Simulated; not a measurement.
# Ge4N4O2, a composed functional: a self-consistent calculation at fixed positions

Program: an electronic-structure code (development build), plane waves with its own PAW datasets. The cell matches entry 1001312 of the Crystallography Open Database, at 1.006 times its volume per atom.

## Input

Lengths are in Å, energies in eV and positions fractional. Keys for the starting density, mixing and convergence are left out.

```yaml
crystal:
  lattice:
    - [4.64168993, 2.86536439, 0.0]
    - [4.64168993, -2.86536439, 0.0]
    - [0.0, 0.0, -5.08952835]
  atoms:
    - { symbol: Ge, position: [0.318, 0.024, 0.646] }
    - { symbol: Ge, position: [0.682, 0.976, 0.146] }
    - { symbol: Ge, position: [0.976, 0.682, 0.646] }
    - { symbol: Ge, position: [0.024, 0.318, 0.146] }
    - { symbol: "N", position: [0.337, 0.057, 0.301] }
    - { symbol: "N", position: [0.663, 0.943, 0.801] }
    - { symbol: "N", position: [0.943, 0.663, 0.301] }
    - { symbol: "N", position: [0.057, 0.337, 0.801] }
    - { symbol: O, position: [0.264, 0.736, 0.77] }
    - { symbol: O, position: [0.736, 0.264, 0.27] }
kpoints:
  mp_grid: { grid: [4, 4, 4], shift: [0.0, 0.0, 0.5] }
magnetization:
  spin_polarized: false
scf:
  occupations: { method: methfessel_paxton, width: 0.0247 }
  lower_state_search: "off"
hamiltonian:
  pseudopotentials: { kind: paw }
  xc: { exchange: { rpw86: 0.14, pbe: 0.86 }, correlation: pbe }
basis:
  ecutwfc: 420
```

## Result

- Free energy: -19872.0783 eV per cell, -1987.2078 eV per atom (its zero depends on the PAW datasets)
- Energy extrapolated to zero smearing: -19872.0783 eV per cell
- Valence electrons: 88
- k-points at the start of the run: 14
- Spin: not polarised

Electrons near each atom are the smooth valence density's integral over a sphere (radii in Å: Ge 1.40, N 1.02, O 0.95). The spheres may overlap, only waves up to 11 Å⁻¹ are summed, and the values aren't ionic charges.

| Atom | Electrons |
|---|---|
| Ge 1 | 14.37 |
| Ge 2 | 14.37 |
| Ge 3 | 14.37 |
| Ge 4 | 14.37 |
| N 5 | 5.16 |
| N 6 | 5.16 |
| N 7 | 5.16 |
| N 8 | 5.16 |
| O 9 | 5.70 |
| O 10 | 5.70 |

Long-wave Fourier components of the smooth valence density, as its integral over the cell times exp(-iG·r), in electrons:

| h k l | d, Å | Re | Im |
|---|---|---|---|
| 0 1 0 | 4.876 | 16.0 | 0.00 |
| 1 0 0 | 4.876 | 16.0 | 0.00 |
| 1 1 0 | 4.642 | -27.8 | 0.00 |
| 0 1 1 | 3.521 | -18.2 | -9.45 |
| 0 1 -1 | 3.521 | 18.2 | -9.45 |
| 1 0 1 | 3.521 | 18.2 | 9.45 |
| 1 0 -1 | 3.521 | -18.2 | 9.45 |
| 1 -1 0 | 2.865 | -21.3 | 0.00 |
| 1 2 0 | 2.723 | -29.4 | 0.00 |
| 2 1 0 | 2.723 | -29.4 | 0.00 |
| 0 0 2 | 2.545 | -26.6 | -24.2 |
| 1 -1 1 | 2.497 | 13.9 | 24.0 |
| 1 -1 -1 | 2.497 | -13.9 | 24.0 |
| 0 2 0 | 2.438 | -0.94 | 0.00 |

This state isn't known to be the ground state.
